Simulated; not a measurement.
# C6N2Br2, Hartree-Fock: a self-consistent calculation at fixed positions

Program: an electronic-structure code (development build), plane waves with its own PAW datasets. The cell is strained, with displaced atoms. It was generated, and needn't be a real material.

## Input

Lengths are in Å, energies in eV and positions fractional. Keys for the starting density, mixing and convergence are left out.

```yaml
crystal:
  lattice:
    - [5.12292, 0.037942, -0.068127]
    - [0.045973, 6.150032, -0.155285]
    - [-0.705831, -0.159877, 6.336838]
  atoms:
    - { symbol: C, position: [0.013816, 0.250436, 0.74016] }
    - { symbol: C, position: [0.969686, 0.743867, 0.257031] }
    - { symbol: C, position: [0.874207, 0.273487, 0.883388] }
    - { symbol: C, position: [0.104908, 0.75709, 0.123105] }
    - { symbol: C, position: [0.729902, 0.245048, 0.045531] }
    - { symbol: C, position: [0.278601, 0.745875, 0.962983] }
    - { symbol: "N", position: [0.581478, 0.245521, 0.162511] }
    - { symbol: "N", position: [0.418231, 0.751191, 0.839945] }
    - { symbol: Br, position: [0.241463, 0.253538, 0.526188] }
    - { symbol: Br, position: [0.753426, 0.749882, 0.465487] }
kpoints:
  mp_grid: { grid: [3, 2, 2], shift: [0, 0, 0] }
magnetization:
  spin_polarized: false
scf:
  occupations: { method: fermi_dirac }
hamiltonian:
  pseudopotentials: { kind: paw }
  xc: hf
basis:
  ecutwfc: 420
```

## Result

The hybrid ran on the mesh above. Its free energy and density were then corrected to a 4×3×3 mesh, by adding the change that a PBE run showed between the two meshes.

- Free energy: -7707.6733 eV per cell, -770.7673 eV per atom (its zero depends on the PAW datasets)
- Valence electrons: 48
- k-points at the start of the run: 8
- Spin: not polarised

Electrons near each atom are the smooth valence density's integral over a sphere (radii in Å: C 1.06, N 1.02, Br 1.40). The spheres may overlap, only waves up to 11 Å⁻¹ are summed, and the values aren't ionic charges.

| Atom | Electrons |
|---|---|
| C 1 | 4.22 |
| C 2 | 4.48 |
| C 3 | 4.69 |
| C 4 | 4.73 |
| C 5 | 5.11 |
| C 6 | 4.99 |
| N 7 | 5.36 |
| N 8 | 5.36 |
| Br 9 | 6.11 |
| Br 10 | 6.22 |

Long-wave Fourier components of the smooth valence density, as the integral over the cell of the density times exp(-iG·r), in electrons:

| h k l | d, Å | Re | Im |
|---|---|---|---|
| 0 0 1 | 6.321 | 5.10 | -0.61 |
| 0 1 0 | 6.144 | -0.44 | 0.05 |
| 1 0 0 | 5.084 | 2.95 | 0.70 |
| 0 1 -1 | 4.519 | -3.35 | 0.56 |
| 0 1 1 | 4.301 | 3.12 | -0.34 |
| 1 0 -1 | 4.224 | -6.60 | 0.47 |
| 1 1 0 | 3.934 | 3.79 | -0.12 |
| 1 -1 0 | 3.900 | -4.70 | -0.10 |
| 1 0 1 | 3.742 | 2.29 | 0.04 |
| 1 1 -1 | 3.549 | 2.16 | -0.38 |
| 1 -1 -1 | 3.417 | -2.64 | 0.26 |
| 1 -1 1 | 3.229 | -27.4 | -0.72 |
| 1 1 1 | 3.164 | 26.8 | 0.23 |
| 0 0 2 | 3.160 | 1.90 | 0.06 |

This state isn't known to be the ground state.
